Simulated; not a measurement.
# Ti2S4Li2, PBE +U: a self-consistent calculation at fixed positions

Program: an electronic-structure code (development build), plane waves with its own PAW datasets. The cell matches entry 1508368 of the Crystallography Open Database, at 0.962 times its volume per atom.

## Input

Lengths are in Å, energies in eV and positions fractional. Keys for the starting density, mixing and convergence are left out.

```yaml
crystal:
  lattice:
    - [1.68232615, 2.91387636, 0.0]
    - [5.04697844, -2.91387636, 0.0]
    - [0.0, 0.0, 5.62657852]
  atoms:
    - { symbol: Ti, position: [0.0, 0.0, 0.0] }
    - { symbol: Ti, position: [0.5, 0.5, 0.0] }
    - { symbol: S, position: [0.0, 0.3333, 0.25] }
    - { symbol: S, position: [0.5, 0.8333, 0.25] }
    - { symbol: S, position: [0.0, 0.6667, 0.75] }
    - { symbol: S, position: [0.5, 0.1667, 0.75] }
    - { symbol: Li, position: [0.0, 0.0, 0.5] }
    - { symbol: Li, position: [0.5, 0.5, 0.5] }
kpoints:
  mp_grid: { grid: [5, 3, 3], shift: [0.0, 0.0, 0.0] }
magnetization:
  spin_polarized: true
scf:
  occupations: { method: fermi_dirac }
hamiltonian:
  pseudopotentials: { kind: paw }
  xc: pbe
  hubbard:
    projectors: all-electron-ortho-atomic
    sites: [{ species: Ti, l: d, u_eff: 4.58 }]
basis:
  ecutwfc: 420
```

## Result

- Free energy: -9019.9404 eV per cell, -1127.4925 eV per atom (its zero depends on the PAW datasets)
- Energy extrapolated to zero smearing: -9019.9403 eV per cell
- Valence electrons: 54
- k-points at the start of the run: 23 (the crystal's symmetry wasn't imposed)
- Spin: collinear
- Total spin moment of the cell: about 2.0 μB

Electrons near each atom are the smooth valence density's integral over a sphere (radii in Å: Ti 1.40, S 1.32, Li 1.40). The spheres may overlap, only waves up to 11 Å⁻¹ are summed, and the values aren't ionic charges. The spin moments are the program's own, from other spheres that don't overlap.

| Atom | Electrons | Spin moment, μB |
|---|---|---|
| Ti 1 | 11.24 | 0.78 |
| Ti 2 | 11.24 | 0.78 |
| S 3 | 5.65 | -0.01 |
| S 4 | 5.65 | -0.01 |
| S 5 | 5.65 | -0.01 |
| S 6 | 5.65 | -0.01 |
| Li 7 | 3.34 | 0.00 |
| Li 8 | 3.34 | 0.00 |

Long-wave Fourier components of the smooth valence density, as its integral over the cell times exp(-iG·r), in electrons:

| h k l | d, Å | Re | Im |
|---|---|---|---|
| 0 0 1 | 5.627 | 15.1 | 0.00 |
| 1 -1 0 | 2.914 | 12.8 | 0.00 |
| 1 1 0 | 2.914 | 12.8 | 0.00 |
| 0 2 0 | 2.914 | 12.8 | 0.00 |
| 0 0 2 | 2.813 | 7.60 | 0.00 |
| 1 -1 1 | 2.587 | 16.3 | 0.00 |
| 1 -1 -1 | 2.587 | 2.36 | 0.00 |
| 1 1 1 | 2.587 | 2.36 | 0.00 |
| 1 1 -1 | 2.587 | 16.3 | 0.00 |
| 0 2 1 | 2.587 | 16.3 | 0.00 |
| 0 2 -1 | 2.587 | 2.39 | 0.00 |
| 1 -2 0 | 2.203 | 0.11 | 0.00 |
| 1 2 0 | 2.203 | -0.11 | 0.00 |
| 1 -2 1 | 2.051 | 0.14 | 0.00 |

This state isn't known to be the ground state.
